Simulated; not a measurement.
# Bi4Cr4O12, PBE +U: a self-consistent calculation at fixed positions

Program: an electronic-structure code (development build), plane waves with its own PAW datasets. The cell is a known structure type with other elements put in, at an estimated volume. It was generated, and needn't be a real material.

## Input

Lengths are in Å, energies in eV and positions fractional. Keys for the starting density, mixing and convergence are left out.

```yaml
crystal:
  lattice:
    - [5.58483429, 9.67320309, 0.0]
    - [-2.79241714, 4.83660154, 0.0]
    - [0.0, -3.22440037, 4.63309205]
  atoms:
    - { symbol: Bi, position: [0.0, 0.0, 0.0] }
    - { symbol: Bi, position: [0.5, 0.0, 0.0] }
    - { symbol: Bi, position: [0.25, 0.5, 0.5] }
    - { symbol: Bi, position: [0.75, 0.5, 0.5] }
    - { symbol: Cr, position: [0.110415, 0.22083, 0.66249] }
    - { symbol: Cr, position: [0.610415, 0.22083, 0.66249] }
    - { symbol: Cr, position: [0.360415, 0.72083, 0.16249] }
    - { symbol: Cr, position: [0.860415, 0.72083, 0.16249] }
    - { symbol: O, position: [0.20043, 0.52216, 0.85798] }
    - { symbol: O, position: [0.70043, 0.52216, 0.85798] }
    - { symbol: O, position: [0.46748, 0.40086, 0.85798] }
    - { symbol: O, position: [0.96748, 0.40086, 0.85798] }
    - { symbol: O, position: [0.26108, 0.93496, 0.85798] }
    - { symbol: O, position: [0.76108, 0.93496, 0.85798] }
    - { symbol: O, position: [0.21748, 0.02216, 0.35798] }
    - { symbol: O, position: [0.71748, 0.02216, 0.35798] }
    - { symbol: O, position: [0.01108, 0.90086, 0.35798] }
    - { symbol: O, position: [0.51108, 0.90086, 0.35798] }
    - { symbol: O, position: [0.45043, 0.43496, 0.35798] }
    - { symbol: O, position: [0.95043, 0.43496, 0.35798] }
kpoints:
  mp_grid: { grid: [2, 4, 4], shift: [0.0, 0.0, 0.5] }
magnetization:
  spin_polarized: true
scf:
  occupations: { method: gaussian, width: 0.2412 }
hamiltonian:
  pseudopotentials: { kind: paw }
  xc: pbe
  hubbard:
    projectors: all-electron-ortho-atomic
    sites: [{ species: Cr, l: d, u_eff: 2.61 }]
basis:
  ecutwfc: 420
```

## Result

- Free energy: -69901.4330 eV per cell, -3495.0716 eV per atom (its zero depends on the PAW datasets)
- Energy extrapolated to zero smearing: -69901.4330 eV per cell
- Valence electrons: 188
- k-points at the start of the run: 16 (the crystal's symmetry wasn't imposed)
- Spin: collinear
- Total spin moment of the cell: about 12.0 μB

Electrons near each atom are the smooth valence density's integral over a sphere (radii in Å: Bi 1.40, Cr 1.40, O 0.95). The spheres may overlap, only waves up to 11 Å⁻¹ are summed, and the values aren't ionic charges. The spin moments are the program's own, from other spheres that don't overlap.

| Atom | Electrons | Spin moment, μB |
|---|---|---|
| Bi 1 | 12.65 | 0.01 |
| Bi 2 | 12.65 | 0.01 |
| Bi 3 | 12.65 | 0.01 |
| Bi 4 | 12.65 | 0.01 |
| Cr 5 | 13.84 | 2.41 |
| Cr 6 | 13.84 | 2.41 |
| Cr 7 | 13.84 | 2.41 |
| Cr 8 | 13.84 | 2.41 |
| O 9 | 5.69 | -0.01 |
| O 10 | 5.69 | -0.01 |
| O 11 | 5.69 | -0.01 |
| O 12 | 5.69 | -0.01 |
| O 13 | 5.69 | -0.01 |
| O 14 | 5.69 | -0.01 |
| O 15 | 5.69 | -0.01 |
| O 16 | 5.69 | -0.01 |
| O 17 | 5.69 | -0.01 |
| O 18 | 5.69 | -0.01 |
| O 19 | 5.69 | -0.01 |
| O 20 | 5.69 | -0.01 |

Long-wave Fourier components of the smooth valence density, as its integral over the cell times exp(-iG·r), in electrons:

| h k l | d, Å | Re | Im |
|---|---|---|---|
| 2 0 -1 | 3.970 | -12.6 | 28.9 |
| 0 1 -1 | 3.970 | -12.6 | 28.9 |
| 2 1 0 | 3.970 | -12.6 | -28.9 |
| 2 0 1 | 2.822 | 46.8 | 11.6 |
| 0 1 1 | 2.822 | 46.8 | 11.6 |
| 2 1 -2 | 2.822 | 46.8 | -11.6 |
| 2 -1 0 | 2.792 | 45.3 | 0.00 |
| 4 1 -1 | 2.792 | 45.3 | 0.00 |
| 2 2 -1 | 2.792 | 45.3 | 0.00 |
| 2 -1 1 | 2.392 | -16.7 | 13.4 |
| 2 -1 -1 | 2.392 | 16.7 | 13.4 |
| 4 1 0 | 2.392 | 16.7 | -13.4 |
| 2 2 0 | 2.392 | -16.7 | 13.4 |
| 4 1 -2 | 2.392 | -16.7 | -13.4 |

This state isn't known to be the ground state.
